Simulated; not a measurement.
# PbNiIr6, a composed functional: a self-consistent calculation at fixed positions

Program: an electronic-structure code (development build), plane waves with its own PAW datasets. The cell is a known structure type with other elements put in, at an estimated volume. It was generated, and needn't be a real material.

## Input

Lengths are in Å, energies in eV and positions fractional. Keys for the starting density, mixing and convergence are left out.

```yaml
crystal:
  lattice:
    - [2.736125, 4.739106, 0.0]
    - [-2.736125, 4.739106, 0.0]
    - [0.0, -3.1594, 4.901572]
  atoms:
    - { symbol: Pb, position: [0.5, 0.5, 0.5] }
    - { symbol: Ni, position: [0.0, 0.0, 0.0] }
    - { symbol: Ir, position: [0.239, 0.619, 0.76] }
    - { symbol: Ir, position: [0.902, 0.239, 0.76] }
    - { symbol: Ir, position: [0.619, 0.902, 0.76] }
    - { symbol: Ir, position: [0.761, 0.381, 0.24] }
    - { symbol: Ir, position: [0.098, 0.761, 0.24] }
    - { symbol: Ir, position: [0.381, 0.098, 0.24] }
kpoints:
  mp_grid: { grid: [4, 4, 4], shift: [0.0, 0.0, 0.0] }
magnetization:
  spin_polarized: false
scf:
  occupations: { method: fermi_dirac }
  lower_state_search: "off"
hamiltonian:
  pseudopotentials: { kind: paw }
  xc: { exchange: { rpw86: 0.43, slater: 0.57 }, correlation: pbe }
basis:
  ecutwfc: 420
```

## Result

- Free energy: -88056.2443 eV per cell, -11007.0305 eV per atom (its zero depends on the PAW datasets)
- Energy extrapolated to zero smearing: -88056.0261 eV per cell
- Valence electrons: 134
- k-points at the start of the run: 14
- Spin: not polarised

Electrons near each atom are the smooth valence density's integral over a sphere (radii in Å: Pb 1.40, Ni 1.38, Ir 1.40). The spheres may overlap, only waves up to 11 Å⁻¹ are summed, and the values aren't ionic charges.

| Atom | Electrons |
|---|---|
| Pb 1 | 14.51 |
| Ni 2 | 21.37 |
| Ir 3 | 16.37 |
| Ir 4 | 16.37 |
| Ir 5 | 16.37 |
| Ir 6 | 16.37 |
| Ir 7 | 16.37 |
| Ir 8 | 16.37 |

Long-wave Fourier components of the smooth valence density, as its integral over the cell times exp(-iG·r), in electrons:

| h k l | d, Å | Re | Im |
|---|---|---|---|
| 0 0 1 | 4.902 | 10.4 | 0.00 |
| 1 0 0 | 4.511 | 9.43 | 0.00 |
| 0 1 0 | 4.511 | 9.43 | 0.00 |
| 1 1 -1 | 4.511 | 9.43 | 0.00 |
| 1 0 -1 | 3.983 | 31.3 | 0.00 |
| 1 1 0 | 3.983 | 31.3 | 0.00 |
| 0 1 -1 | 3.983 | 31.3 | 0.00 |
| 0 1 1 | 2.905 | 15.6 | 0.00 |
| 1 0 1 | 2.905 | 15.6 | 0.00 |
| 1 1 -2 | 2.905 | 15.6 | 0.00 |
| 2 1 -1 | 2.736 | -6.42 | 0.00 |
| 1 2 -1 | 2.736 | -6.42 | 0.00 |
| 1 -1 0 | 2.736 | -6.42 | 0.00 |
| 1 1 1 | 2.499 | 4.39 | 0.00 |

This state isn't known to be the ground state.
